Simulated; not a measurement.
# Te4K4Zn2, r2SCAN: a self-consistent calculation at fixed positions

Program: an electronic-structure code (development build), plane waves with its own PAW datasets. The cell is disordered. It was generated, and needn't be a real material.

## Input

Lengths are in Å, energies in eV and positions fractional. Keys for the starting density, mixing and convergence are left out.

```yaml
crystal:
  lattice:
    - [6.608368, 0.241893, 0.145208]
    - [-0.128674, 5.976295, -1.915906]
    - [1.785421, 0.746823, 10.12922]
  atoms:
    - { symbol: Te, position: [0.399475, 0.184754, 0.917897] }
    - { symbol: Te, position: [0.037413, 0.525673, 0.081573] }
    - { symbol: Te, position: [0.381285, 0.230486, 0.444879] }
    - { symbol: Te, position: [0.572001, 0.609838, 0.075473] }
    - { symbol: K, position: [0.926634, 0.254601, 0.761288] }
    - { symbol: K, position: [0.431966, 0.619359, 0.747663] }
    - { symbol: K, position: [0.904599, 0.070828, 0.280892] }
    - { symbol: K, position: [0.981704, 0.658194, 0.510979] }
    - { symbol: Zn, position: [0.540865, 0.662605, 0.378385] }
    - { symbol: Zn, position: [0.911019, 0.810821, 0.907136] }
kpoints:
  mp_grid: { grid: [3, 3, 2], shift: [0.0, 0.0, 0.0] }
magnetization:
  spin_polarized: false
scf:
  occupations: { method: fermi_dirac }
  lower_state_search: "off"
hamiltonian:
  pseudopotentials: { kind: paw }
  xc: r2scan
basis:
  ecutwfc: 500
```

## Result

- Free energy: -40803.7686 eV per cell, -4080.3769 eV per atom (its zero depends on the PAW datasets)
- Energy extrapolated to zero smearing: -40803.6775 eV per cell
- Valence electrons: 124
- k-points at the start of the run: 10
- Spin: not polarised

Electrons near each atom are the smooth valence density's integral over a sphere (radii in Å: Te 1.40, K 1.40, Zn 1.40). The spheres may overlap, only waves up to 11 Å⁻¹ are summed, and the values aren't ionic charges.

| Atom | Electrons |
|---|---|
| Te 1 | 14.01 |
| Te 2 | 14.00 |
| Te 3 | 14.04 |
| Te 4 | 13.97 |
| K 5 | 7.81 |
| K 6 | 7.83 |
| K 7 | 7.81 |
| K 8 | 7.80 |
| Zn 9 | 10.87 |
| Zn 10 | 10.92 |

Long-wave Fourier components of the smooth valence density, as the integral over the cell of the density times exp(-iG·r), in electrons:

| h k l | d, Å | Re | Im |
|---|---|---|---|
| 0 0 1 | 9.813 | 17.5 | -4.65 |
| 1 0 0 | 6.474 | -8.59 | -1.29 |
| 0 1 0 | 6.093 | -21.6 | 4.30 |
| 1 0 1 | 5.998 | 12.6 | 9.53 |
| 0 1 -1 | 5.845 | -13.9 | -0.08 |
| 1 0 -1 | 4.958 | 3.57 | 1.80 |
| 0 0 2 | 4.907 | 21.8 | 20.2 |
| 0 1 1 | 4.694 | -1.17 | 13.7 |
| 1 1 0 | 4.568 | -14.4 | 6.26 |
| 1 -1 1 | 4.492 | 5.27 | -7.57 |
| 0 1 -2 | 4.369 | -21.9 | -19.6 |
| 1 0 2 | 4.364 | -3.84 | -24.1 |
| 1 -1 0 | 4.317 | 24.3 | -5.63 |
| 1 1 -1 | 4.199 | 0.65 | 1.07 |

This state isn't known to be the ground state.
